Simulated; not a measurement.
# SmRh2Rb, a composed functional: a self-consistent calculation at fixed positions

Program: an electronic-structure code (development build), plane waves with its own PAW datasets. The cell is a known structure type with other elements put in, at an estimated volume. It was generated, and needn't be a real material.

## Input

Lengths are in Å, energies in eV and positions fractional. Keys for the starting density, mixing and convergence are left out.

```yaml
crystal:
  lattice:
    - [2.004955, 3.472681, 0.0]
    - [-2.004955, 3.472681, 0.0]
    - [0.0, -2.315121, 7.381672]
  atoms:
    - { symbol: Sm, position: [0.5, 0.5, 0.5] }
    - { symbol: Rh, position: [0.2321, 0.2321, 0.6963] }
    - { symbol: Rh, position: [0.7679, 0.7679, 0.3037] }
    - { symbol: Rb, position: [0.0, 0.0, 0.0] }
kpoints:
  mp_grid: { grid: [5, 5, 3], shift: [0.0, 0.0, 0.0] }
magnetization:
  spin_polarized: false
scf:
  occupations: { method: tetrahedron }
  lower_state_search: "off"
hamiltonian:
  pseudopotentials: { kind: paw }
  xc: { exchange: { b88: 0.67, slater: 0.33 }, correlation: pbesol }
basis:
  ecutwfc: 420
```

## Result

- Free energy: -24148.4740 eV per cell, -6037.1185 eV per atom (its zero depends on the PAW datasets)
- Valence electrons: 59
- k-points at the start of the run: 24
- Spin: not polarised

Electrons near each atom are the smooth valence density's integral over a sphere (radii in Å: Sm 1.40, Rh 1.40, Rb 1.40). The spheres may overlap, only waves up to 11 Å⁻¹ are summed, and the values aren't ionic charges.

| Atom | Electrons |
|---|---|
| Sm 1 | 13.97 |
| Rh 2 | 16.18 |
| Rh 3 | 16.18 |
| Rb 4 | 7.51 |

Long-wave Fourier components of the smooth valence density, as its integral over the cell times exp(-iG·r), in electrons:

| h k l | d, Å | Re | Im |
|---|---|---|---|
| 0 0 1 | 7.382 | -16.9 | 0.00 |
| 0 0 2 | 3.691 | -3.90 | 0.00 |
| 0 1 0 | 3.431 | -2.20 | 0.00 |
| 1 1 -1 | 3.431 | -2.20 | 0.00 |
| 1 0 0 | 3.431 | -2.20 | 0.00 |
| 0 1 -1 | 3.313 | -8.47 | 0.00 |
| 1 1 0 | 3.313 | -8.47 | 0.00 |
| 1 0 -1 | 3.313 | -8.47 | 0.00 |
| 0 1 1 | 2.942 | 31.5 | 0.00 |
| 1 0 1 | 2.942 | 31.5 | 0.00 |
| 1 1 -2 | 2.942 | 31.5 | 0.00 |
| 0 1 -2 | 2.733 | 6.43 | 0.00 |
| 1 0 -2 | 2.733 | 6.43 | 0.00 |
| 1 1 1 | 2.733 | 6.43 | 0.00 |

This state isn't known to be the ground state.
